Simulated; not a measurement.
# Zn2As8, a composed functional: a self-consistent calculation at fixed positions

Program: an electronic-structure code (development build), plane waves with its own PAW datasets. The cell is a known structure type with other elements put in, at an estimated volume. It was generated, and needn't be a real material.

## Input

Lengths are in Å, energies in eV and positions fractional. Keys for the starting density, mixing and convergence are left out.

```yaml
crystal:
  lattice:
    - [5.442917, 0.0, 0.0]
    - [0.0, 5.360292, 0.0]
    - [1.301663, 0.0, 7.803522]
  atoms:
    - { symbol: Zn, position: [0.0, 0.0, 0.0] }
    - { symbol: Zn, position: [0.0, 0.5, 0.5] }
    - { symbol: As, position: [0.259, 0.295, 0.75] }
    - { symbol: As, position: [0.741, 0.795, 0.75] }
    - { symbol: As, position: [0.741, 0.705, 0.25] }
    - { symbol: As, position: [0.259, 0.205, 0.25] }
    - { symbol: As, position: [0.398, 0.897, 0.403] }
    - { symbol: As, position: [0.602, 0.397, 0.097] }
    - { symbol: As, position: [0.602, 0.103, 0.597] }
    - { symbol: As, position: [0.398, 0.603, 0.903] }
kpoints:
  mp_grid: { grid: [2, 2, 2], shift: [0, 0, 0] }
magnetization:
  spin_polarized: false
scf:
  occupations: { method: gaussian, width: 0.0236 }
hamiltonian:
  pseudopotentials: { kind: paw }
  xc: { preset: r2scan0, exx: 0.24 }
basis:
  ecutwfc: 500
```

## Result

The hybrid ran on the mesh above. Its free energy and density were then corrected to a 4×4×3 mesh, by adding the change that an r2SCAN run showed between the two meshes.

- Free energy: -45557.8049 eV per cell, -4555.7805 eV per atom (its zero depends on the PAW datasets)
- Valence electrons: 144
- k-points at the start of the run: 8
- Spin: not polarised

Electrons near each atom are the smooth valence density's integral over a sphere (radii in Å: Zn 1.40, As 1.40). The spheres may overlap, only waves up to 11 Å⁻¹ are summed, and the values aren't ionic charges.

| Atom | Electrons |
|---|---|
| Zn 1 | 10.90 |
| Zn 2 | 10.90 |
| As 3 | 14.32 |
| As 4 | 14.32 |
| As 5 | 14.32 |
| As 6 | 14.32 |
| As 7 | 14.44 |
| As 8 | 14.44 |
| As 9 | 14.44 |
| As 10 | 14.44 |

Long-wave Fourier components of the smooth valence density, as its integral over the cell times exp(-iG·r), in electrons:

| h k l | d, Å | Re | Im |
|---|---|---|---|
| 1 0 0 | 5.369 | -23.4 | 0.00 |
| 0 1 1 | 4.418 | -11.8 | 0.00 |
| 0 1 -1 | 4.418 | -11.8 | 0.00 |
| 0 0 2 | 3.902 | -11.5 | 0.00 |
| 1 1 0 | 3.793 | -27.5 | 0.00 |
| 1 -1 0 | 3.793 | 27.5 | 0.00 |
| 1 1 1 | 3.579 | 17.1 | 0.00 |
| 1 -1 1 | 3.579 | 17.1 | 0.00 |
| 1 0 2 | 3.437 | 32.8 | 0.00 |
| 1 1 -1 | 3.266 | 63.1 | 0.00 |
| 1 -1 -1 | 3.266 | 63.1 | 0.00 |
| 0 1 2 | 3.155 | -23.4 | 0.00 |
| 0 1 -2 | 3.155 | 23.4 | 0.00 |
| 1 0 -2 | 2.935 | -14.5 | 0.00 |

This state isn't known to be the ground state.
